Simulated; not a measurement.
# Pd2Eu, r2SCAN: a self-consistent calculation at fixed positions

Program: an electronic-structure code (development build), plane waves with its own PAW datasets. The cell is strained, with displaced atoms. It was generated, and needn't be a real material.

## Input

Lengths are in Å, energies in eV and positions fractional. Keys for the starting density, mixing and convergence are left out.

```yaml
crystal:
  lattice:
    - [-0.010022, 4.370431, -0.101246]
    - [4.2051, -0.010022, -0.161289]
    - [2.285446, 2.298159, -4.988891]
  atoms:
    - { symbol: Pd, position: [0.753357, 0.321467, 0.525199] }
    - { symbol: Pd, position: [0.228259, 0.705105, 0.526349] }
    - { symbol: Eu, position: [0.005251, 0.074506, 0.943153] }
kpoints:
  mp_grid: { grid: [5, 5, 4], shift: [0.0, 0.0, 0.5] }
magnetization:
  spin_polarized: true
scf:
  occupations: { method: gaussian, width: 0.1547 }
hamiltonian:
  pseudopotentials: { kind: paw }
  xc: r2scan
basis:
  ecutwfc: 500
```

## Result

- Free energy: -22751.7252 eV per cell, -7583.9084 eV per atom (its zero depends on the PAW datasets)
- Energy extrapolated to zero smearing: -22751.7049 eV per cell
- Valence electrons: 53
- k-points at the start of the run: 50
- Spin: collinear
- Total spin moment of the cell: about 6.9 μB

Electrons near each atom are the smooth valence density's integral over a sphere (radii in Å: Pd 1.40, Eu 1.40). The spheres may overlap, only waves up to 11 Å⁻¹ are summed, and the values aren't ionic charges. The spin moments are the program's own, from other spheres that don't overlap.

| Atom | Electrons | Spin moment, μB |
|---|---|---|
| Pd 1 | 17.18 | -0.06 |
| Pd 2 | 17.24 | -0.06 |
| Eu 3 | 14.83 | 6.66 |

Long-wave Fourier components of the smooth valence density, as its integral over the cell times exp(-iG·r), in electrons:

| h k l | d, Å | Re | Im |
|---|---|---|---|
| 0 0 1 | 4.843 | -17.7 | 9.57 |
| 1 0 1 | 4.054 | 9.27 | 4.04 |
| 0 1 1 | 3.963 | 21.4 | -3.73 |
| 1 0 0 | 3.911 | 13.9 | -0.26 |
| 0 1 0 | 3.746 | 0.49 | -4.37 |
| 1 -1 0 | 3.037 | -13.4 | 1.01 |
| 1 1 1 | 3.014 | -11.1 | 2.54 |
| 1 1 2 | 2.667 | 26.5 | -4.75 |
| 0 1 2 | 2.660 | 1.72 | 5.07 |
| 1 0 2 | 2.657 | 8.18 | 5.05 |
| 1 -1 -1 | 2.599 | 27.4 | 6.64 |
| 1 -1 1 | 2.547 | 25.1 | 5.42 |
| 1 0 -1 | 2.539 | 6.03 | -3.51 |
| 0 1 -1 | 2.468 | 12.5 | -5.25 |

This state isn't known to be the ground state.
